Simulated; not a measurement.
# Bi4Ce2Au2, a composed functional: a self-consistent calculation at fixed positions

Program: an electronic-structure code (development build), plane waves with its own PAW datasets. The cell matches entry 1561798 of the Crystallography Open Database, at 0.982 times its volume per atom.

## Input

Lengths are in Å, energies in eV and positions fractional. Keys for the starting density, mixing and convergence are left out.

```yaml
crystal:
  lattice:
    - [4.59180918, 0.0, 0.0]
    - [0.0, 4.59180918, 0.0]
    - [0.0, 0.0, 9.85961538]
  atoms:
    - { symbol: Bi, position: [0.25, 0.25, 0.8189] }
    - { symbol: Bi, position: [0.75, 0.75, 0.1811] }
    - { symbol: Ce, position: [0.75, 0.75, 0.7615] }
    - { symbol: Ce, position: [0.25, 0.25, 0.2385] }
    - { symbol: Bi, position: [0.75, 0.25, 0.5] }
    - { symbol: Bi, position: [0.25, 0.75, 0.5] }
    - { symbol: Au, position: [0.75, 0.25, 0.0] }
    - { symbol: Au, position: [0.25, 0.75, 0.0] }
kpoints:
  mp_grid: { grid: [4, 4, 2], shift: [0.0, 0.0, 0.0] }
magnetization:
  spin_polarized: false
scf:
  occupations: { method: fermi_dirac }
  lower_state_search: "off"
hamiltonian:
  pseudopotentials: { kind: paw }
  xc:
    exchange: { pbe: { weight: 1.0, kappa: 0.894, mu: 0.1997 } }
    correlation: pbesol
basis:
  ecutwfc: 420
```

## Result

- Free energy: -88936.7660 eV per cell, -11117.0957 eV per atom (its zero depends on the PAW datasets)
- Energy extrapolated to zero smearing: -88936.5686 eV per cell
- Valence electrons: 122
- k-points at the start of the run: 12
- Spin: not polarised

Electrons near each atom are the smooth valence density's integral over a sphere (radii in Å: Bi 1.40, Ce 1.40, Au 1.40). The spheres may overlap, only waves up to 11 Å⁻¹ are summed, and the values aren't ionic charges.

| Atom | Electrons |
|---|---|
| Bi 1 | 12.98 |
| Bi 2 | 12.98 |
| Ce 3 | 9.34 |
| Ce 4 | 9.34 |
| Bi 5 | 12.91 |
| Bi 6 | 12.91 |
| Au 7 | 17.92 |
| Au 8 | 17.92 |

Long-wave Fourier components of the smooth valence density, as the integral over the cell of the density times exp(-iG·r), in electrons:

| h k l | d, Å | Re | Im |
|---|---|---|---|
| 0 0 1 | 9.860 | 21.5 | 0.00 |
| 0 0 2 | 4.930 | 23.5 | 0.00 |
| 0 1 1 | 4.162 | 5.03 | 0.00 |
| 0 1 -1 | 4.162 | -5.03 | 0.00 |
| 1 0 1 | 4.162 | 5.03 | 0.00 |
| 1 0 -1 | 4.162 | -5.03 | 0.00 |
| 0 1 2 | 3.360 | 11.9 | 0.00 |
| 0 1 -2 | 3.360 | -11.9 | 0.00 |
| 1 0 2 | 3.360 | 11.9 | 0.00 |
| 1 0 -2 | 3.360 | -11.9 | 0.00 |
| 0 0 3 | 3.287 | -11.0 | 0.00 |
| 1 1 0 | 3.247 | 14.9 | 0.00 |
| 1 -1 0 | 3.247 | -14.9 | 0.00 |
| 1 1 1 | 3.084 | 0.25 | 0.00 |

This state isn't known to be the ground state. Spin polarisation was switched off, and a magnetic state may lie much lower.
